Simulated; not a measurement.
# NiFe2Se4, a composed functional: a self-consistent calculation at fixed positions

Program: an electronic-structure code (development build), plane waves with its own PAW datasets. The cell is a known structure type with other elements put in, at an estimated volume. It was generated, and needn't be a real material.

## Input

Lengths are in Å, energies in eV and positions fractional. Keys for the starting density, mixing and convergence are left out.

```yaml
crystal:
  lattice:
    - [0.0, 3.38449291, 0.0]
    - [6.37066473, -1.69224596, 0.0]
    - [2.7269839, 0.0, -5.39850755]
  atoms:
    - { symbol: Ni, position: [0.0, 0.0, 0.0] }
    - { symbol: Fe, position: [0.7408, 0.4816, 0.3049] }
    - { symbol: Fe, position: [0.2592, 0.5184, 0.6951] }
    - { symbol: Se, position: [0.6375, 0.275, 0.027] }
    - { symbol: Se, position: [0.3625, 0.725, 0.973] }
    - { symbol: Se, position: [0.1108, 0.2216, 0.5512] }
    - { symbol: Se, position: [0.8892, 0.7784, 0.4488] }
kpoints:
  mp_grid: { grid: [6, 3, 4], shift: [0.5, 0.5, 0.5] }
magnetization:
  spin_polarized: false
scf:
  occupations: { method: fermi_dirac }
  lower_state_search: "off"
hamiltonian:
  pseudopotentials: { kind: paw }
  xc: { exchange: rpbe, correlation: lyp }
basis:
  ecutwfc: 420
```

## Result

- Free energy: -36717.1471 eV per cell, -5245.3067 eV per atom (its zero depends on the PAW datasets)
- Energy extrapolated to zero smearing: -36717.0254 eV per cell
- Valence electrons: 114
- k-points at the start of the run: 36
- Spin: not polarised

Electrons near each atom are the smooth valence density's integral over a sphere (radii in Å: Ni 1.38, Fe 1.40, Se 1.40). The spheres may overlap, only waves up to 11 Å⁻¹ are summed, and the values aren't ionic charges.

| Atom | Electrons |
|---|---|
| Ni 1 | 17.76 |
| Fe 2 | 15.88 |
| Fe 3 | 15.88 |
| Se 4 | 15.10 |
| Se 5 | 15.10 |
| Se 6 | 15.20 |
| Se 7 | 15.20 |

Long-wave Fourier components of the smooth valence density, as its integral over the cell times exp(-iG·r), in electrons:

| h k l | d, Å | Re | Im |
|---|---|---|---|
| 0 1 0 | 5.686 | -11.5 | 0.00 |
| 0 0 1 | 5.399 | 7.70 | 0.00 |
| 0 1 1 | 5.280 | 17.8 | 0.00 |
| 0 1 -1 | 3.251 | 14.1 | 0.00 |
| 1 0 0 | 3.244 | 15.4 | 0.00 |
| 1 -1 0 | 3.244 | 15.4 | 0.00 |
| 0 2 1 | 3.174 | 13.9 | 0.00 |
| 0 1 2 | 3.023 | 12.8 | 0.00 |
| 1 0 1 | 2.953 | 13.0 | 0.00 |
| 1 -1 -1 | 2.953 | 13.0 | 0.00 |
| 0 2 0 | 2.843 | -4.70 | 0.00 |
| 0 0 2 | 2.699 | 31.6 | 0.00 |
| 0 2 2 | 2.640 | -41.2 | 0.00 |
| 1 0 -1 | 2.635 | -40.4 | 0.00 |

This state isn't known to be the ground state.
